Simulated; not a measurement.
# HgAg2I3, a composed functional: a self-consistent calculation at fixed positions

Program: an electronic-structure code (development build), plane waves with its own PAW datasets. The cell is a crystal's, with a point defect. It was generated, and needn't be a real material.

## Input

Lengths are in Å, energies in eV and positions fractional. Keys for the starting density, mixing and convergence are left out.

```yaml
crystal:
  lattice:
    - [6.308998, -0.030912, 0.018991]
    - [-0.030912, 6.4227, 0.011957]
    - [0.018991, 0.011957, 6.396869]
  atoms:
    - { symbol: Hg, position: [0.996586, 0.010812, 0.002802] }
    - { symbol: Ag, position: [0.988729, 0.483721, 0.483753] }
    - { symbol: Ag, position: [0.47025, 0.99866, 0.475793] }
    - { symbol: I, position: [0.277677, 0.251087, 0.243] }
    - { symbol: I, position: [0.259163, 0.724094, 0.781868] }
    - { symbol: I, position: [0.717029, 0.277575, 0.776779] }
kpoints:
  mp_grid: { grid: [3, 3, 3], shift: [0.5, 0.0, 0.5] }
magnetization:
  spin_polarized: false
scf:
  occupations: { method: fermi_dirac, width: 0.0499 }
  lower_state_search: "off"
hamiltonian:
  pseudopotentials: { kind: paw }
  xc: { exchange: r2scan, correlation: pbe }
basis:
  ecutwfc: 500
```

## Result

- Free energy: -51615.3486 eV per cell, -8602.5581 eV per atom (its zero depends on the PAW datasets)
- Energy extrapolated to zero smearing: -51615.3350 eV per cell
- Valence electrons: 109
- k-points at the start of the run: 14
- Spin: not polarised

Electrons near each atom are the smooth valence density's integral over a sphere (radii in Å: Hg 1.40, Ag 1.40, I 1.40). The spheres may overlap, only waves up to 11 Å⁻¹ are summed, and the values aren't ionic charges.

| Atom | Electrons |
|---|---|
| Hg 1 | 18.53 |
| Ag 2 | 17.88 |
| Ag 3 | 17.97 |
| I 4 | 15.18 |
| I 5 | 15.08 |
| I 6 | 15.08 |

Long-wave Fourier components of the smooth valence density, as its integral over the cell times exp(-iG·r), in electrons:

| h k l | d, Å | Re | Im |
|---|---|---|---|
| 0 1 0 | 6.422 | 12.7 | -17.8 |
| 0 0 1 | 6.397 | -10.0 | 9.87 |
| 1 0 0 | 6.309 | 11.5 | -16.5 |
| 0 1 1 | 4.541 | 1.75 | -5.06 |
| 0 1 -1 | 4.524 | 28.5 | 5.67 |
| 1 -1 0 | 4.523 | -27.2 | -5.09 |
| 1 0 1 | 4.505 | 1.69 | 0.50 |
| 1 1 0 | 4.479 | -1.30 | -2.23 |
| 1 0 -1 | 4.478 | 27.9 | 1.86 |
| 1 -1 1 | 3.696 | 38.6 | -27.4 |
| 1 -1 -1 | 3.690 | 39.5 | 33.5 |
| 1 1 1 | 3.681 | 45.9 | 42.9 |
| 1 1 -1 | 3.657 | 46.1 | -32.8 |
| 0 2 0 | 3.211 | 8.53 | 1.48 |

This state isn't known to be the ground state.
